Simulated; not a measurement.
# Cr2O2Br2, a composed functional: a self-consistent calculation at fixed positions

Program: an electronic-structure code (development build), plane waves with its own PAW datasets. The cell is strained, with displaced atoms. It was generated, and needn't be a real material.

## Input

Lengths are in Å, energies in eV and positions fractional. Keys for the starting density, mixing and convergence are left out.

```yaml
crystal:
  lattice:
    - [3.737384, -0.060563, 0.017486]
    - [-0.05067, 3.213103, -0.033698]
    - [0.037841, -0.087163, 8.443263]
  atoms:
    - { symbol: Cr, position: [0.232429, 0.234962, 0.105718], spin: 3.0 }
    - { symbol: Cr, position: [0.746973, 0.738523, 0.895973], spin: 3.0 }
    - { symbol: O, position: [0.241861, 0.76601, 0.967237] }
    - { symbol: O, position: [0.744549, 0.250352, 0.045748] }
    - { symbol: Br, position: [0.257444, 0.761736, 0.312552] }
    - { symbol: Br, position: [0.742149, 0.246592, 0.683414] }
kpoints:
  mp_grid: { grid: [5, 6, 2], shift: [0, 0, 0] }
magnetization:
  spin_polarized: true
scf:
  occupations: { method: fermi_dirac }
hamiltonian:
  pseudopotentials: { kind: paw }
  xc: { exchange: pbe, correlation: pbe, exx: { coeff: 0.334 } }
basis:
  ecutwfc: 420
```

## Result

- Free energy: -13464.4674 eV per cell, -2244.0779 eV per atom (its zero depends on the PAW datasets)
- Energy extrapolated to zero smearing: -13464.4674 eV per cell
- Valence electrons: 54
- k-points at the start of the run: 32
- Spin: collinear
- Total spin moment of the cell: about 6.0 μB

Electrons near each atom are the smooth valence density's integral over a sphere (radii in Å: Cr 1.40, O 0.95, Br 1.40). The spheres may overlap, only waves up to 11 Å⁻¹ are summed, and the values aren't ionic charges. The spin moments are the program's own, from other spheres that don't overlap.

| Atom | Electrons | Spin moment, μB |
|---|---|---|
| Cr 1 | 14.11 | 2.39 |
| Cr 2 | 13.79 | 2.47 |
| O 3 | 5.87 | 0.02 |
| O 4 | 5.85 | 0.01 |
| Br 5 | 6.28 | -0.01 |
| Br 6 | 6.24 | -0.01 |

Long-wave Fourier components of the smooth valence density, as its integral over the cell times exp(-iG·r), in electrons:

| h k l | d, Å | Re | Im |
|---|---|---|---|
| 0 0 1 | 8.442 | 27.0 | -0.65 |
| 0 0 2 | 4.221 | 8.42 | -0.98 |
| 1 0 0 | 3.736 | 0.67 | 0.05 |
| 1 0 1 | 3.427 | -15.4 | -0.77 |
| 1 0 -1 | 3.405 | 17.1 | 0.64 |
| 0 1 0 | 3.211 | 1.00 | -0.02 |
| 0 1 -1 | 3.022 | 8.64 | 1.20 |
| 0 1 1 | 2.981 | -7.67 | -0.79 |
| 0 0 3 | 2.814 | 4.04 | -0.50 |
| 1 0 2 | 2.810 | -9.08 | -0.98 |
| 1 0 -2 | 2.785 | 9.97 | 0.87 |
| 0 1 -2 | 2.582 | 23.1 | 1.49 |
| 0 1 2 | 2.531 | -22.1 | -0.68 |
| 1 -1 0 | 2.474 | 4.70 | -1.17 |

This state isn't known to be the ground state.
